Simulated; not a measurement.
# Sr4Te4Se, PBE: a self-consistent calculation at fixed positions

Program: an electronic-structure code (development build), plane waves with its own PAW datasets. The cell is a crystal's, with a point defect. It was generated, and needn't be a real material.

## Input

Lengths are in Å, energies in eV and positions fractional. Keys for the starting density, mixing and convergence are left out.

```yaml
crystal:
  lattice:
    - [-6.955305, 0.100049, 0.043963]
    - [-0.043963, -0.099619, 6.752886]
    - [3.355622, 6.776059, 3.254843]
  atoms:
    - { symbol: Sr, position: [0.007176, 0.005963, 0.009534] }
    - { symbol: Sr, position: [0.508287, 0.49441, 0.014695] }
    - { symbol: Sr, position: [0.738034, 0.749973, 0.5128] }
    - { symbol: Sr, position: [0.242559, 0.257365, 0.496962] }
    - { symbol: Te, position: [0.76189, 0.233642, 0.504613] }
    - { symbol: Te, position: [0.25394, 0.733836, 0.500421] }
    - { symbol: Te, position: [0.026944, 0.49244, 0.00791] }
    - { symbol: Te, position: [0.524427, 0.009757, 0.004994] }
    - { symbol: Se, position: [0.605638, 0.909569, 0.739671] }
kpoints:
  mp_grid: { grid: [3, 3, 3], shift: [0.5, 0.5, 0.0] }
magnetization:
  spin_polarized: false
scf:
  occupations: { method: fermi_dirac }
  lower_state_search: "off"
hamiltonian:
  pseudopotentials: { kind: paw }
  xc: pbe
basis:
  ecutwfc: 420
```

## Result

- Free energy: -47577.2386 eV per cell, -5286.3598 eV per atom (its zero depends on the PAW datasets)
- Energy extrapolated to zero smearing: -47577.1469 eV per cell
- Valence electrons: 120
- k-points at the start of the run: 14
- Spin: not polarised

Electrons near each atom are the smooth valence density's integral over a sphere (radii in Å: Sr 1.40, Te 1.40, Se 1.40). The spheres may overlap, only waves up to 11 Å⁻¹ are summed, and the values aren't ionic charges.

| Atom | Electrons |
|---|---|
| Sr 1 | 8.01 |
| Sr 2 | 8.00 |
| Sr 3 | 8.02 |
| Sr 4 | 8.04 |
| Te 5 | 14.17 |
| Te 6 | 14.18 |
| Te 7 | 14.19 |
| Te 8 | 14.16 |
| Se 9 | 15.14 |

Long-wave Fourier components of the smooth valence density, as its integral over the cell times exp(-iG·r), in electrons:

| h k l | d, Å | Re | Im |
|---|---|---|---|
| 0 0 1 | 6.872 | -1.02 | 13.2 |
| 1 0 0 | 6.278 | -10.9 | 8.65 |
| 1 0 -1 | 6.132 | 10.4 | 10.8 |
| 0 1 0 | 6.131 | 11.7 | 5.70 |
| 0 1 1 | 5.989 | -8.74 | 10.1 |
| 1 1 0 | 4.876 | -13.3 | 5.78 |
| 1 -1 -1 | 4.811 | 13.2 | 1.92 |
| 1 -1 0 | 4.020 | -26.0 | 19.6 |
| 1 1 -1 | 3.978 | -20.0 | 15.1 |
| 1 1 1 | 3.975 | -22.2 | -10.1 |
| 1 0 1 | 3.878 | -8.34 | -10.5 |
| 1 -1 -2 | 3.867 | -19.3 | -4.86 |
| 0 1 -1 | 3.844 | 6.63 | -13.1 |
| 1 0 -2 | 3.775 | 7.51 | -9.22 |

This state isn't known to be the ground state.
